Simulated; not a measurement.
# Nd2Y2Se6, revPBE: a self-consistent calculation at fixed positions

Program: an electronic-structure code (development build), plane waves with its own PAW datasets. The cell is a known structure type with other elements put in, at an estimated volume. It was generated, and needn't be a real material.

## Input

Lengths are in Å, energies in eV and positions fractional. Keys for the starting density, mixing and convergence are left out.

```yaml
crystal:
  lattice:
    - [4.056965, 0.0, 0.0]
    - [2.028482, -6.602241, 0.0]
    - [0.0, 0.0, -10.01221]
  atoms:
    - { symbol: Nd, position: [0.74841, 0.50318, 0.75] }
    - { symbol: Nd, position: [0.25159, 0.49682, 0.25] }
    - { symbol: "Y", position: [0.0, 0.0, 0.0] }
    - { symbol: "Y", position: [0.0, 0.0, 0.5] }
    - { symbol: Se, position: [0.35586, 0.28828, 0.93729] }
    - { symbol: Se, position: [0.64414, 0.71172, 0.43729] }
    - { symbol: Se, position: [0.64414, 0.71172, 0.06271] }
    - { symbol: Se, position: [0.35586, 0.28828, 0.56271] }
    - { symbol: Se, position: [0.08739, 0.82522, 0.75] }
    - { symbol: Se, position: [0.91261, 0.17478, 0.25] }
kpoints:
  mp_grid: { grid: [5, 3, 2], shift: [0.5, 0.0, 0.5] }
magnetization:
  spin_polarized: false
scf:
  occupations: { method: fermi_dirac }
  lower_state_search: "off"
hamiltonian:
  pseudopotentials: { kind: paw }
  xc: revpbe
basis:
  ecutwfc: 420
```

## Result

- Free energy: -55238.9279 eV per cell, -5523.8928 eV per atom (its zero depends on the PAW datasets)
- Energy extrapolated to zero smearing: -55238.2604 eV per cell
- Valence electrons: 146
- k-points at the start of the run: 8
- Spin: not polarised

Electrons near each atom are the smooth valence density's integral over a sphere (radii in Å: Nd 1.40, Y 1.40, Se 1.40). The spheres may overlap, only waves up to 11 Å⁻¹ are summed, and the values aren't ionic charges.

| Atom | Electrons |
|---|---|
| Nd 1 | 11.43 |
| Nd 2 | 11.43 |
| Y 3 | 8.83 |
| Y 4 | 8.83 |
| Se 5 | 15.08 |
| Se 6 | 15.08 |
| Se 7 | 15.08 |
| Se 8 | 15.08 |
| Se 9 | 15.19 |
| Se 10 | 15.19 |

Long-wave Fourier components of the smooth valence density, as its integral over the cell times exp(-iG·r), in electrons:

| h k l | d, Å | Re | Im |
|---|---|---|---|
| 0 1 0 | 6.602 | -5.58 | 0.00 |
| 0 1 1 | 5.512 | -4.57 | 0.00 |
| 0 1 -1 | 5.512 | 4.57 | 0.00 |
| 0 0 2 | 5.006 | 6.89 | 0.00 |
| 0 1 2 | 3.989 | 10.8 | 0.00 |
| 0 1 -2 | 3.989 | 10.8 | 0.00 |
| 1 1 0 | 3.878 | 3.45 | 0.00 |
| 1 0 0 | 3.878 | 3.45 | 0.00 |
| 1 1 1 | 3.616 | -11.6 | 0.00 |
| 1 1 -1 | 3.616 | 11.6 | 0.00 |
| 1 0 1 | 3.616 | 11.6 | 0.00 |
| 1 0 -1 | 3.616 | -11.6 | 0.00 |
| 0 2 0 | 3.301 | -28.6 | 0.00 |
| 0 2 1 | 3.135 | -25.6 | 0.00 |

This state isn't known to be the ground state.
